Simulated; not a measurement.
# Pb2Eu2Zn2F2, r2SCAN: a self-consistent calculation at fixed positions

Program: an electronic-structure code (development build), plane waves with its own PAW datasets. The cell is a known structure type with other elements put in, then strained and with its atoms displaced. It was generated, and needn't be a real material.

## Input

Lengths are in Å, energies in eV and positions fractional. Keys for the starting density, mixing and convergence are left out.

```yaml
crystal:
  lattice:
    - [4.540851, -0.135242, -0.015784]
    - [-0.135242, 4.448336, -0.151013]
    - [-0.034538, -0.330446, 9.858522]
  atoms:
    - { symbol: Pb, position: [0.007801, 0.528643, 0.334936] }
    - { symbol: Pb, position: [0.500785, 0.901307, 0.649596] }
    - { symbol: Eu, position: [0.535928, 0.033391, 0.132476], spin: 7.0 }
    - { symbol: Eu, position: [0.012684, 0.488504, 0.839241], spin: -7.0 }
    - { symbol: Zn, position: [0.949033, 0.007196, 0.511036] }
    - { symbol: Zn, position: [0.482997, 0.49226, 0.472145] }
    - { symbol: F, position: [0.391132, 0.483403, 0.01865] }
    - { symbol: F, position: [0.941569, 0.005455, 0.998999] }
kpoints:
  mp_grid: { grid: [4, 4, 2], shift: [0.0, 0.0, 0.0] }
magnetization:
  spin_polarized: true
scf:
  occupations: { method: methfessel_paxton, width: 0.0209 }
hamiltonian:
  pseudopotentials: { kind: paw }
  xc: r2scan
basis:
  ecutwfc: 500
```

## Result

- Free energy: -49678.8264 eV per cell, -6209.8533 eV per atom (its zero depends on the PAW datasets)
- Energy extrapolated to zero smearing: -49678.8263 eV per cell
- Valence electrons: 100
- k-points at the start of the run: 20
- Spin: collinear
- Total spin moment of the cell: about -0.2 μB

Electrons near each atom are the smooth valence density's integral over a sphere (radii in Å: Pb 1.40, Eu 1.40, Zn 1.40, F 0.96). The spheres may overlap, only waves up to 11 Å⁻¹ are summed, and the values aren't ionic charges. The spin moments are the program's own, from other spheres that don't overlap.

| Atom | Electrons | Spin moment, μB |
|---|---|---|
| Pb 1 | 12.20 | -0.01 |
| Pb 2 | 12.25 | 0.00 |
| Eu 3 | 14.75 | 6.61 |
| Eu 4 | 14.72 | -6.74 |
| Zn 5 | 11.25 | 0.00 |
| Zn 6 | 11.36 | 0.00 |
| F 7 | 6.72 | -0.01 |
| F 8 | 6.72 | -0.01 |

Long-wave Fourier components of the smooth valence density, as its integral over the cell times exp(-iG·r), in electrons:

| h k l | d, Å | Re | Im |
|---|---|---|---|
| 0 0 1 | 9.841 | -4.52 | -0.97 |
| 0 0 2 | 4.921 | 17.0 | -1.43 |
| 1 0 0 | 4.535 | 0.81 | 1.71 |
| 0 1 0 | 4.435 | -1.94 | 2.43 |
| 0 1 -1 | 4.150 | 6.10 | -5.35 |
| 1 0 -1 | 4.134 | -0.92 | -7.67 |
| 1 0 1 | 4.103 | 2.13 | 3.25 |
| 0 1 1 | 3.944 | -2.62 | -7.25 |
| 0 1 -2 | 3.411 | 4.48 | 33.7 |
| 1 0 -2 | 3.351 | -7.40 | -31.3 |
| 1 0 2 | 3.318 | -0.62 | 32.5 |
| 0 0 3 | 3.280 | -7.91 | -7.32 |
| 1 -1 0 | 3.271 | -8.31 | 14.6 |
| 0 1 2 | 3.189 | 7.59 | -38.2 |

This state isn't known to be the ground state.
